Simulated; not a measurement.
# Si2K6, RPBE: a self-consistent calculation at fixed positions

Program: an electronic-structure code (development build), plane waves with its own PAW datasets. The cell is a known structure type with other elements put in, at an estimated volume. It was generated, and needn't be a real material.

## Input

Lengths are in Å, energies in eV and positions fractional. Keys for the starting density, mixing and convergence are left out.

```yaml
crystal:
  lattice:
    - [5.645879, 0.0, 0.0]
    - [-2.822939, 4.889476, 0.0]
    - [0.0, 0.0, 9.981352]
  atoms:
    - { symbol: Si, position: [0.3333, 0.6667, 0.25] }
    - { symbol: Si, position: [0.6666, 0.3333, 0.75] }
    - { symbol: K, position: [0.0, 0.0, 0.25] }
    - { symbol: K, position: [0.0, 0.0, 0.75] }
    - { symbol: K, position: [0.3333, 0.6667, 0.583] }
    - { symbol: K, position: [0.6666, 0.3333, 0.083] }
    - { symbol: K, position: [0.3333, 0.6667, 0.917] }
    - { symbol: K, position: [0.6667, 0.3334, 0.417] }
kpoints:
  mp_grid: { grid: [4, 4, 2], shift: [0.0, 0.0, 0.0] }
magnetization:
  spin_polarized: false
scf:
  occupations: { method: fermi_dirac }
  lower_state_search: "off"
hamiltonian:
  pseudopotentials: { kind: paw }
  xc: rpbe
basis:
  ecutwfc: 420
```

## Result

- Free energy: -10527.3220 eV per cell, -1315.9153 eV per atom (its zero depends on the PAW datasets)
- Energy extrapolated to zero smearing: -10527.1540 eV per cell
- Valence electrons: 62
- k-points at the start of the run: 20
- Spin: not polarised

Electrons near each atom are the smooth valence density's integral over a sphere (radii in Å: Si 1.40, K 1.40). The spheres may overlap, only waves up to 11 Å⁻¹ are summed, and the values aren't ionic charges.

| Atom | Electrons |
|---|---|
| Si 1 | 2.97 |
| Si 2 | 2.97 |
| K 3 | 7.89 |
| K 4 | 7.89 |
| K 5 | 7.87 |
| K 6 | 7.87 |
| K 7 | 7.87 |
| K 8 | 7.87 |

Long-wave Fourier components of the smooth valence density, as its integral over the cell times exp(-iG·r), in electrons:

| h k l | d, Å | Re | Im |
|---|---|---|---|
| 0 0 2 | 4.991 | -5.67 | 0.00 |
| 0 1 0 | 4.889 | -2.84 | 0.00 |
| 1 0 0 | 4.889 | -2.84 | 0.00 |
| 1 -1 0 | 4.889 | -2.85 | -0.01 |
| 0 1 1 | 4.391 | -7.07 | 0.00 |
| 0 1 -1 | 4.391 | 7.08 | 0.00 |
| 1 0 1 | 4.391 | 7.07 | 0.00 |
| 1 0 -1 | 4.391 | -7.08 | 0.00 |
| 1 -1 1 | 4.391 | -7.07 | 0.00 |
| 1 -1 -1 | 4.391 | 7.07 | 0.00 |
| 0 1 2 | 3.493 | -15.6 | 0.00 |
| 0 1 -2 | 3.493 | -15.6 | 0.00 |
| 1 0 2 | 3.493 | -15.6 | 0.00 |
| 1 0 -2 | 3.493 | -15.6 | 0.00 |

This state isn't known to be the ground state.
